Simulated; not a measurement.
# B2Os3Lu, revPBE: a self-consistent calculation at fixed positions

Program: an electronic-structure code (development build), plane waves with its own PAW datasets. The cell matches entry 1510750 of the Crystallography Open Database, at 0.991 times its volume per atom.

## Input

Lengths are in Å, energies in eV and positions fractional. Keys for the starting density, mixing and convergence are left out.

```yaml
crystal:
  lattice:
    - [5.437839, 0.0, 0.0]
    - [-2.71892, 4.709308, 0.0]
    - [0.0, 0.0, 3.054361]
  atoms:
    - { symbol: B, position: [0.3333, 0.6667, 0.0] }
    - { symbol: B, position: [0.6666, 0.3333, 0.0] }
    - { symbol: Os, position: [0.5, 0.0, 0.5] }
    - { symbol: Os, position: [0.5, 0.5, 0.5] }
    - { symbol: Os, position: [0.0, 0.5, 0.5] }
    - { symbol: Lu, position: [0.0, 0.0, 0.0] }
kpoints:
  mp_grid: { grid: [4, 4, 6], shift: [0.0, 0.0, 0.0] }
magnetization:
  spin_polarized: false
scf:
  occupations: { method: gaussian, width: 0.0108 }
  lower_state_search: "off"
hamiltonian:
  pseudopotentials: { kind: paw }
  xc: revpbe
basis:
  ecutwfc: 420
```

## Result

- Free energy: -49238.0953 eV per cell, -8206.3492 eV per atom (its zero depends on the PAW datasets)
- Energy extrapolated to zero smearing: -49238.0953 eV per cell
- Valence electrons: 79
- k-points at the start of the run: 28
- Spin: not polarised

Electrons near each atom are the smooth valence density's integral over a sphere (radii in Å: B 1.15, Os 1.40, Lu 1.40). The spheres may overlap, only waves up to 11 Å⁻¹ are summed, and the values aren't ionic charges.

| Atom | Electrons |
|---|---|
| B 1 | 3.36 |
| B 2 | 3.36 |
| Os 3 | 15.27 |
| Os 4 | 15.27 |
| Os 5 | 15.27 |
| Lu 6 | 22.99 |

Long-wave Fourier components of the smooth valence density, as its integral over the cell times exp(-iG·r), in electrons:

| h k l | d, Å | Re | Im |
|---|---|---|---|
| 0 1 0 | 4.709 | 6.28 | 0.00 |
| 1 0 0 | 4.709 | 6.28 | 0.00 |
| 1 -1 0 | 4.709 | 6.28 | 0.00 |
| 0 0 1 | 3.054 | -7.55 | 0.00 |
| 1 -2 0 | 2.719 | 10.2 | 0.00 |
| 1 1 0 | 2.719 | 10.2 | 0.00 |
| 2 -1 0 | 2.719 | 10.2 | 0.00 |
| 0 1 1 | 2.563 | 22.0 | 0.00 |
| 0 1 -1 | 2.563 | 22.0 | 0.00 |
| 1 0 1 | 2.563 | 22.0 | 0.00 |
| 1 0 -1 | 2.563 | 22.0 | 0.00 |
| 1 -1 1 | 2.563 | 22.0 | 0.00 |
| 1 -1 -1 | 2.563 | 22.0 | 0.00 |
| 0 2 0 | 2.355 | 33.6 | 0.00 |

This state isn't known to be the ground state.
